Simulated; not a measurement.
# Ni2O4H4, PBE: a self-consistent calculation at fixed positions

Program: an electronic-structure code (development build), plane waves with its own PAW datasets. The cell is strained, with displaced atoms. It was generated, and needn't be a real material.

## Input

Lengths are in Å, energies in eV and positions fractional. Keys for the starting density, mixing and convergence are left out.

```yaml
crystal:
  lattice:
    - [4.721698, 2.724644, 0.000543]
    - [-1.57424, 2.725233, -1.9e-05]
    - [0.000414, 0.000206, 4.635302]
  atoms:
    - { symbol: Ni, position: [0.997928, 0.002155, 0.997725] }
    - { symbol: Ni, position: [0.505631, 0.495554, 0.003642] }
    - { symbol: O, position: [0.16877, 0.510663, 0.219227] }
    - { symbol: O, position: [0.668115, 0.004002, 0.214525] }
    - { symbol: O, position: [0.331426, 0.002871, 0.7883] }
    - { symbol: O, position: [0.832081, 0.500102, 0.788667] }
    - { symbol: H, position: [0.169496, 0.494696, 0.45199] }
    - { symbol: H, position: [0.665628, 0.99872, 0.451979] }
    - { symbol: H, position: [0.332583, 0.995499, 0.549313] }
    - { symbol: H, position: [0.828965, 0.497036, 0.551839] }
kpoints:
  mp_grid: { grid: [4, 6, 4], shift: [0.0, 0.0, 0.5] }
magnetization:
  spin_polarized: false
scf:
  occupations: { method: fermi_dirac }
  lower_state_search: "off"
hamiltonian:
  pseudopotentials: { kind: paw }
  xc: pbe
basis:
  ecutwfc: 420
```

## Result

- Free energy: -14008.7189 eV per cell, -1400.8719 eV per atom (its zero depends on the PAW datasets)
- Energy extrapolated to zero smearing: -14008.5929 eV per cell
- Valence electrons: 64
- k-points at the start of the run: 48
- Spin: not polarised

Electrons near each atom are the smooth valence density's integral over a sphere (radii in Å: Ni 1.38, O 0.95, H 0.66). The spheres may overlap, only waves up to 11 Å⁻¹ are summed, and the values aren't ionic charges.

| Atom | Electrons |
|---|---|
| Ni 1 | 17.74 |
| Ni 2 | 17.76 |
| O 3 | 5.71 |
| O 4 | 5.71 |
| O 5 | 5.69 |
| O 6 | 5.71 |
| H 7 | 0.81 |
| H 8 | 0.78 |
| H 9 | 0.77 |
| H 10 | 0.78 |

Long-wave Fourier components of the smooth valence density, as its integral over the cell times exp(-iG·r), in electrons:

| h k l | d, Å | Re | Im |
|---|---|---|---|
| 1 0 0 | 5.451 | -0.02 | 0.75 |
| 0 0 1 | 4.635 | 33.4 | -0.20 |
| 1 0 1 | 3.532 | -0.06 | 1.39 |
| 1 0 -1 | 3.531 | 0.00 | 0.28 |
| 0 1 0 | 3.147 | 0.01 | -0.47 |
| 1 -1 0 | 2.726 | 16.5 | -0.68 |
| 2 0 0 | 2.726 | 16.3 | -0.58 |
| 1 1 0 | 2.725 | 17.1 | 0.10 |
| 0 1 -1 | 2.604 | -0.11 | -0.99 |
| 0 1 1 | 2.604 | 0.33 | -0.02 |
| 1 -1 1 | 2.350 | 35.4 | -0.45 |
| 2 0 1 | 2.350 | 10.2 | -0.38 |
| 1 -1 -1 | 2.350 | 10.1 | -0.94 |
| 2 0 -1 | 2.349 | 35.3 | -0.25 |

This state isn't known to be the ground state.
